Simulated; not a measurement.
# Fe2S4K2, r2SCAN: a self-consistent calculation at fixed positions

Program: an electronic-structure code (development build), plane waves with its own PAW datasets. The cell is a crystal's, with a point defect. It was generated, and needn't be a real material.

## Input

Lengths are in Å, energies in eV and positions fractional. Keys for the starting density, mixing and convergence are left out.

```yaml
crystal:
  lattice:
    - [3.607, 5.773084, -0.064815]
    - [3.434766, -5.665417, 0.078327]
    - [2.106903, 0.095106, -5.022096]
  atoms:
    - { symbol: Fe, position: [0.004053, 0.988722, 0.758822] }
    - { symbol: S, position: [0.999503, 0.009125, 0.235072] }
    - { symbol: K, position: [0.370951, 0.624249, 0.754623] }
    - { symbol: K, position: [0.630896, 0.345041, 0.264914] }
    - { symbol: S, position: [0.291784, 0.080808, 0.87496] }
    - { symbol: S, position: [0.921556, 0.72183, 0.617608] }
    - { symbol: Fe, position: [0.718858, 0.923576, 0.121834] }
    - { symbol: S, position: [0.078755, 0.305976, 0.374733] }
kpoints:
  mp_grid: { grid: [3, 3, 4], shift: [0.5, 0.0, 0.5] }
magnetization:
  spin_polarized: false
scf:
  occupations: { method: fermi_dirac, width: 0.0865 }
  lower_state_search: "off"
hamiltonian:
  pseudopotentials: { kind: paw }
  xc: r2scan
total_charge: -1
basis:
  ecutwfc: 500
```

## Result

- Free energy: -15671.2318 eV per cell, -1958.9040 eV per atom (its zero depends on the PAW datasets)
- Energy extrapolated to zero smearing: -15671.1146 eV per cell
- Valence electrons: 75
- k-points at the start of the run: 18
- Spin: not polarised

Electrons near each atom are the smooth valence density's integral over a sphere (radii in Å: Fe 1.40, S 1.32, K 1.40). The spheres may overlap, only waves up to 11 Å⁻¹ are summed, and the values aren't ionic charges.

| Atom | Electrons |
|---|---|
| Fe 1 | 16.55 |
| S 2 | 5.84 |
| K 3 | 7.85 |
| K 4 | 7.85 |
| S 5 | 5.56 |
| S 6 | 5.64 |
| Fe 7 | 15.91 |
| S 8 | 5.42 |

Long-wave Fourier components of the smooth valence density, as its integral over the cell times exp(-iG·r), in electrons:

| h k l | d, Å | Re | Im |
|---|---|---|---|
| 1 -1 0 | 5.716 | 24.7 | 8.42 |
| 1 0 0 | 5.694 | 13.6 | 9.30 |
| 0 1 0 | 5.605 | 24.2 | 4.43 |
| 0 0 1 | 5.025 | 7.58 | 3.05 |
| 1 0 1 | 4.662 | 12.9 | 16.5 |
| 0 1 1 | 4.529 | 3.28 | 6.82 |
| 1 -1 1 | 3.822 | 8.91 | 16.1 |
| 1 -1 -1 | 3.728 | -2.28 | -1.87 |
| 1 1 1 | 3.386 | 1.86 | 18.3 |
| 2 -1 0 | 3.314 | 12.3 | -0.52 |
| 1 -2 0 | 3.261 | 27.9 | 1.86 |
| 0 1 -1 | 3.260 | 20.1 | 0.16 |
| 1 1 0 | 3.249 | 11.9 | 9.12 |
| 1 0 -1 | 3.247 | -21.2 | -3.99 |

This state isn't known to be the ground state.
